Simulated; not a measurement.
# Ga3Nb, PBE: a self-consistent calculation at fixed positions

Program: an electronic-structure code (development build), plane waves with its own PAW datasets. The cell is strained, with displaced atoms. It was generated, and needn't be a real material.

## Input

Lengths are in Å, energies in eV and positions fractional. Keys for the starting density, mixing and convergence are left out.

```yaml
crystal:
  lattice:
    - [0.054511, 3.78262, -0.044097]
    - [3.880068, 0.054511, -0.011031]
    - [1.980008, 1.969411, -4.298585]
  atoms:
    - { symbol: Ga, position: [0.518291, 0.502137, 0.982622] }
    - { symbol: Nb, position: [0.022617, 0.018617, 0.989576], spin: 1, spin_axis: [1.0, 0.0, 0.0] }
    - { symbol: Ga, position: [0.752055, 0.270583, 0.484147] }
    - { symbol: Ga, position: [0.247812, 0.751012, 0.474355] }
kpoints:
  mp_grid: { grid: [5, 5, 4], shift: [0.5, 0.5, 0.5] }
magnetization:
  noncollinear: true
  spin_orbit: false
  spin_spiral: { q: [0.0, 0.0, 0.5] }
scf:
  occupations: { method: cold, width: 0.0186 }
hamiltonian:
  pseudopotentials: { kind: paw }
  xc: pbe
basis:
  ecutwfc: 420
```

## Result

- Free energy: -15902.4088 eV per cell, -3975.6022 eV per atom (its zero depends on the PAW datasets)
- Energy extrapolated to zero smearing: -15902.4088 eV per cell
- Valence electrons: 52
- k-points at the start of the run: 50
- Spin: spinor wavefunctions, with every site's spin moment under 0.01 μB

Electrons near each atom are the smooth valence density's integral over a sphere (radii in Å: Ga 1.40, Nb 1.40). The spheres may overlap, only waves up to 11 Å⁻¹ are summed, and the values aren't ionic charges.

| Atom | Electrons |
|---|---|
| Ga 1 | 12.25 |
| Nb 2 | 11.45 |
| Ga 3 | 12.24 |
| Ga 4 | 12.24 |

Long-wave Fourier components of the smooth valence density, as its integral over the cell times exp(-iG·r), in electrons:

| h k l | d, Å | Re | Im |
|---|---|---|---|
| 0 0 1 | 4.270 | -1.33 | -1.01 |
| 0 1 1 | 3.539 | 0.05 | -1.26 |
| 0 1 0 | 3.525 | -3.08 | -0.73 |
| 1 0 1 | 3.487 | -2.73 | -0.69 |
| 1 0 0 | 3.428 | -1.67 | 0.00 |
| 1 1 1 | 2.747 | -2.48 | -2.46 |
| 1 -1 0 | 2.670 | -2.61 | -2.17 |
| 1 1 2 | 2.332 | 27.6 | 3.04 |
| 0 1 2 | 2.301 | -4.76 | -1.88 |
| 1 0 2 | 2.300 | -1.91 | -0.54 |
| 0 1 -1 | 2.289 | -2.63 | 0.01 |
| 1 1 0 | 2.288 | 27.3 | -3.19 |
| 1 -1 1 | 2.277 | 27.2 | 3.25 |
| 1 -1 -1 | 2.251 | 26.9 | -2.92 |

This state isn't known to be the ground state.
